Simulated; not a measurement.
# Te3, r2SCAN with spin-orbit coupling: a self-consistent calculation at fixed positions

Program: an electronic-structure code (development build), plane waves with its own PAW datasets. The cell is strained, with displaced atoms. It was generated, and needn't be a real material.

## Input

Lengths are in Å, energies in eV and positions fractional. Keys for the starting density, mixing and convergence are left out.

```yaml
crystal:
  lattice:
    - [4.452366, -0.035984, 0.001819]
    - [-2.257346, 3.891363, -0.009245]
    - [0.002419, -0.012801, 6.037529]
  atoms:
    - { symbol: Te, position: [0.289827, 0.022302, 0.320811] }
    - { symbol: Te, position: [0.994267, 0.273121, 0.683357] }
    - { symbol: Te, position: [0.705126, 0.727689, 0.981664] }
kpoints:
  mp_grid: { grid: [5, 5, 3], shift: [0.5, 0.0, 0.0] }
magnetization:
  noncollinear: true
  spin_orbit: true
scf:
  occupations: { method: fermi_dirac }
hamiltonian:
  pseudopotentials: { kind: paw_fr }
  xc: r2scan
basis:
  ecutwfc: 500
```

## Result

- Free energy: -20950.1689 eV per cell, -6983.3896 eV per atom (its zero depends on the PAW datasets)
- Energy extrapolated to zero smearing: -20950.1623 eV per cell
- Valence electrons: 48
- k-points at the start of the run: 38
- Spin: spinor wavefunctions, with every site's spin moment under 0.01 μB

Electrons near each atom are the smooth valence density's integral over a sphere (radii in Å: Te 1.40). The spheres may overlap, only waves up to 11 Å⁻¹ are summed, and the values aren't ionic charges.

| Atom | Electrons |
|---|---|
| Te 1 | 13.94 |
| Te 2 | 13.98 |
| Te 3 | 13.96 |

Long-wave Fourier components of the smooth valence density, as its integral over the cell times exp(-iG·r), in electrons:

| h k l | d, Å | Re | Im |
|---|---|---|---|
| 0 0 1 | 6.037 | 2.10 | 1.68 |
| 1 -1 0 | 3.887 | 7.85 | 1.44 |
| 0 1 0 | 3.873 | 7.91 | -1.56 |
| 1 0 0 | 3.833 | 5.27 | 0.28 |
| 1 -1 1 | 3.272 | -7.07 | 2.18 |
| 0 1 -1 | 3.266 | -11.7 | 24.9 |
| 1 -1 -1 | 3.264 | 29.2 | 1.22 |
| 0 1 1 | 3.254 | 1.58 | 4.01 |
| 1 0 -1 | 3.238 | 4.41 | 2.47 |
| 1 0 1 | 3.234 | -15.9 | 24.4 |
| 0 0 2 | 3.019 | -3.09 | 2.49 |
| 1 -1 2 | 2.387 | 19.5 | 2.83 |
| 0 1 -2 | 2.386 | 1.55 | 6.61 |
| 1 -1 -2 | 2.381 | -2.44 | -1.25 |

This state isn't known to be the ground state.
